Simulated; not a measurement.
# Cu2La2Ba2O2, r2SCAN +U with spin-orbit coupling: a self-consistent calculation at fixed positions

Program: an electronic-structure code (development build), plane waves with its own PAW datasets. The cell is a known structure type with other elements put in, at an estimated volume. It was generated, and needn't be a real material.

## Input

Lengths are in Å, energies in eV and positions fractional. Keys for the starting density, mixing and convergence are left out.

```yaml
crystal:
  lattice:
    - [4.284533, 0.0, 0.0]
    - [0.0, 4.284533, 0.0]
    - [0.0, 0.0, 9.267781]
  atoms:
    - { symbol: Cu, position: [0.25, 0.75, 0.5], spin: 1, spin_axis: [0.0, 0.0, 1.0] }
    - { symbol: Cu, position: [0.75, 0.25, 0.5], spin: 1, spin_axis: [0.0, 0.0, 1.0] }
    - { symbol: La, position: [0.25, 0.25, 0.1398] }
    - { symbol: La, position: [0.75, 0.75, 0.8602] }
    - { symbol: Ba, position: [0.25, 0.25, 0.6698] }
    - { symbol: Ba, position: [0.75, 0.75, 0.3302] }
    - { symbol: O, position: [0.25, 0.75, 0.0] }
    - { symbol: O, position: [0.75, 0.25, 0.0] }
kpoints:
  mp_grid: { grid: [4, 4, 2], shift: [0.0, 0.0, 0.0] }
magnetization:
  noncollinear: true
  spin_orbit: true
scf:
  occupations: { method: gaussian, width: 0.0146 }
hamiltonian:
  pseudopotentials: { kind: paw_fr }
  xc: r2scan
  hubbard:
    projectors: all-electron-ortho-atomic
    sites: [{ species: Cu, l: d, u: 7.54, j: 0.82 }]
basis:
  ecutwfc: 500
```

## Result

- Free energy: -38800.0621 eV per cell, -4850.0078 eV per atom (its zero depends on the PAW datasets)
- Energy extrapolated to zero smearing: -38800.0616 eV per cell
- Valence electrons: 92
- k-points at the start of the run: 12
- Spin: spinor wavefunctions
- Total spin moment of the cell: about (0.0, 0.0, 0.8) μB

Electrons near each atom are the smooth valence density's integral over a sphere (radii in Å: Cu 1.40, La 1.40, Ba 1.40, O 0.95). The spheres may overlap, only waves up to 11 Å⁻¹ are summed, and the values aren't ionic charges. The spin moments are the program's own, under a smooth weight round each atom that overlaps its neighbours', so an atom can show some of a neighbour's spin and they needn't add up to the total.

| Atom | Electrons | Spin moment (x, y, z), μB |
|---|---|---|
| Cu 1 | 18.78 | 0.00, 0.00, 0.02 |
| Cu 2 | 18.78 | 0.00, 0.00, 0.02 |
| La 3 | 8.20 | 0.00, 0.00, 0.06 |
| La 4 | 8.20 | 0.00, 0.00, 0.06 |
| Ba 5 | 7.69 | 0.00, 0.00, 0.04 |
| Ba 6 | 7.69 | 0.00, 0.00, 0.04 |
| O 7 | 5.65 | 0.00, 0.00, 0.01 |
| O 8 | 5.65 | 0.00, 0.00, 0.01 |

Eigenvalues of the Hubbard occupation matrices (spin and orbital together):

- Cu 1 3d: 0.99 0.99 0.99 0.99 0.99 0.99 0.99 0.99 0.99 0.99
- Cu 2 3d: 0.99 0.99 0.99 0.99 0.99 0.99 0.99 0.99 0.99 0.99

Long-wave Fourier components of the smooth valence density, as its integral over the cell times exp(-iG·r), in electrons:

| h k l | d, Å | Re | Im |
|---|---|---|---|
| 0 0 1 | 9.268 | -21.5 | 0.00 |
| 0 0 2 | 4.634 | 35.8 | 0.00 |
| 0 1 1 | 3.889 | -0.07 | 0.00 |
| 0 1 -1 | 3.889 | 0.07 | 0.00 |
| 1 0 1 | 3.889 | -0.07 | 0.00 |
| 1 0 -1 | 3.889 | 0.07 | 0.00 |
| 0 1 2 | 3.146 | -14.6 | 0.00 |
| 0 1 -2 | 3.146 | 14.6 | 0.00 |
| 1 0 2 | 3.146 | -14.6 | 0.00 |
| 1 0 -2 | 3.146 | 14.6 | 0.00 |
| 0 0 3 | 3.089 | -20.1 | 0.00 |
| 1 1 0 | 3.030 | 23.6 | 0.00 |
| 1 -1 0 | 3.030 | -23.6 | 0.00 |
| 1 1 1 | 2.880 | -21.6 | 0.00 |

This state isn't known to be the ground state.
